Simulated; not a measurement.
# DyBr6LiBi2, PBE: a self-consistent calculation at fixed positions

Program: an electronic-structure code (development build), plane waves with its own PAW datasets. The cell is disordered. It was generated, and needn't be a real material.

## Input

Lengths are in Å, energies in eV and positions fractional. Keys for the starting density, mixing and convergence are left out.

```yaml
crystal:
  lattice:
    - [6.819076, -0.523727, 0.357691]
    - [-0.377208, 6.717283, -0.227748]
    - [0.478653, -0.666244, 7.179099]
  atoms:
    - { symbol: Dy, position: [0.683123, 0.870364, 0.629544] }
    - { symbol: Br, position: [0.866716, 0.190486, 0.02798] }
    - { symbol: Br, position: [0.875609, 0.744085, 0.026504] }
    - { symbol: Li, position: [0.989064, 0.495558, 0.411299] }
    - { symbol: Br, position: [0.658134, 0.386768, 0.770714] }
    - { symbol: Br, position: [0.136219, 0.037761, 0.378849] }
    - { symbol: Br, position: [0.228817, 0.057528, 0.788933] }
    - { symbol: Br, position: [0.560068, 0.230183, 0.36328] }
    - { symbol: Bi, position: [0.426639, 0.649294, 0.208503] }
    - { symbol: Bi, position: [0.230063, 0.533795, 0.780176] }
kpoints:
  mp_grid: { grid: [3, 3, 3], shift: [0.0, 0.5, 0.5] }
magnetization:
  spin_polarized: false
scf:
  occupations: { method: fermi_dirac }
  lower_state_search: "off"
hamiltonian:
  pseudopotentials: { kind: paw }
  xc: pbe
basis:
  ecutwfc: 420
```

## Result

- Free energy: -52301.4098 eV per cell, -5230.1410 eV per atom (its zero depends on the PAW datasets)
- Energy extrapolated to zero smearing: -52300.8812 eV per cell
- Valence electrons: 95
- k-points at the start of the run: 14
- Spin: not polarised

Electrons near each atom are the smooth valence density's integral over a sphere (radii in Å: Dy 1.40, Br 1.40, Li 1.40, Bi 1.40). The spheres may overlap, only waves up to 11 Å⁻¹ are summed, and the values aren't ionic charges.

| Atom | Electrons |
|---|---|
| Dy 1 | 17.67 |
| Br 2 | 5.96 |
| Br 3 | 5.98 |
| Li 4 | 2.24 |
| Br 5 | 5.99 |
| Br 6 | 5.97 |
| Br 7 | 5.96 |
| Br 8 | 5.96 |
| Bi 9 | 12.58 |
| Bi 10 | 12.57 |

Long-wave Fourier components of the smooth valence density, as its integral over the cell times exp(-iG·r), in electrons:

| h k l | d, Å | Re | Im |
|---|---|---|---|
| 0 0 1 | 7.122 | -2.70 | 12.8 |
| 1 0 0 | 6.746 | -10.5 | 3.07 |
| 0 1 0 | 6.627 | -0.89 | 12.8 |
| 1 0 1 | 5.190 | 4.18 | -2.20 |
| 0 1 -1 | 5.155 | -9.81 | -2.84 |
| 1 -1 0 | 5.039 | 6.87 | 20.7 |
| 1 0 -1 | 4.650 | 11.2 | -8.52 |
| 0 1 1 | 4.596 | -12.7 | -0.19 |
| 1 -1 1 | 4.486 | -8.64 | -0.81 |
| 1 1 0 | 4.468 | 1.63 | 6.62 |
| 1 -1 -1 | 3.820 | 4.06 | -2.44 |
| 1 1 -1 | 3.793 | 23.9 | 13.5 |
| 1 1 1 | 3.777 | 0.71 | -17.8 |
| 0 0 2 | 3.561 | -16.5 | -5.90 |

This state isn't known to be the ground state.
